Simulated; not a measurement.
# V2F6K2, r2SCAN +U: a self-consistent calculation at fixed positions

Program: an electronic-structure code (development build), plane waves with its own PAW datasets. The cell matches entry 4344527 of the Crystallography Open Database, at 0.971 times its volume per atom.

## Input

Lengths are in Å, energies in eV and positions fractional. Keys for the starting density, mixing and convergence are left out.

```yaml
crystal:
  lattice:
    - [8.1818273, 0.0, 0.0]
    - [0.0, 4.09091365, 0.0]
    - [0.0, 0.0, 4.09091365]
  atoms:
    - { symbol: V, position: [0.25, 0.5, 0.5] }
    - { symbol: V, position: [0.75, 0.5, 0.5] }
    - { symbol: F, position: [0.25, 0.5, 0.0] }
    - { symbol: F, position: [0.75, 0.5, 0.0] }
    - { symbol: F, position: [0.0, 0.5, 0.5] }
    - { symbol: F, position: [0.5, 0.5, 0.5] }
    - { symbol: F, position: [0.25, 0.0, 0.5] }
    - { symbol: F, position: [0.75, 0.0, 0.5] }
    - { symbol: K, position: [0.0, 0.0, 0.0] }
    - { symbol: K, position: [0.5, 0.0, 0.0] }
kpoints:
  mp_grid: { grid: [3, 5, 5], shift: [0.5, 0.5, 0.5] }
magnetization:
  spin_polarized: true
scf:
  occupations: { method: gaussian, width: 0.0326 }
hamiltonian:
  pseudopotentials: { kind: paw }
  xc: r2scan
  hubbard:
    projectors: all-electron-ortho-atomic
    sites: [{ species: V, l: d, u: 3.93, j: 0.94 }]
basis:
  ecutwfc: 500
```

## Result

- Free energy: -13790.5260 eV per cell, -1379.0526 eV per atom (its zero depends on the PAW datasets)
- Energy extrapolated to zero smearing: -13790.5260 eV per cell
- Valence electrons: 86
- k-points at the start of the run: 38 (the crystal's symmetry wasn't imposed)
- Spin: collinear
- Total spin moment of the cell: about 0.0 μB

Electrons near each atom are the smooth valence density's integral over a sphere (radii in Å: V 1.40, F 0.96, K 1.40). The spheres may overlap, only waves up to 11 Å⁻¹ are summed, and the values aren't ionic charges. The spin moments are the program's own, from other spheres that don't overlap.

| Atom | Electrons | Spin moment, μB |
|---|---|---|
| V 1 | 12.42 | -2.24 |
| V 2 | 12.42 | 2.24 |
| F 3 | 6.79 | -0.03 |
| F 4 | 6.79 | 0.03 |
| F 5 | 6.79 | 0.00 |
| F 6 | 6.79 | 0.00 |
| F 7 | 6.79 | -0.03 |
| F 8 | 6.79 | 0.03 |
| K 9 | 7.83 | 0.00 |
| K 10 | 7.83 | 0.00 |

Long-wave Fourier components of the smooth valence density, as its integral over the cell times exp(-iG·r), in electrons:

| h k l | d, Å | Re | Im |
|---|---|---|---|
| 0 0 1 | 4.091 | -19.7 | 0.00 |
| 0 1 0 | 4.091 | -19.7 | 0.00 |
| 2 0 0 | 4.091 | -19.7 | 0.00 |
| 0 1 1 | 2.893 | 15.2 | 0.00 |
| 0 1 -1 | 2.893 | 15.2 | 0.00 |
| 2 0 1 | 2.893 | 15.2 | 0.00 |
| 2 0 -1 | 2.893 | 15.2 | 0.00 |
| 2 1 0 | 2.893 | 15.2 | 0.00 |
| 2 -1 0 | 2.893 | 15.2 | 0.00 |
| 2 1 1 | 2.362 | 22.1 | 0.00 |
| 2 1 -1 | 2.362 | 22.1 | 0.00 |
| 2 -1 1 | 2.362 | 22.1 | 0.00 |
| 2 -1 -1 | 2.362 | 22.1 | 0.00 |
| 0 0 2 | 2.046 | 42.8 | 0.00 |

This state isn't known to be the ground state.
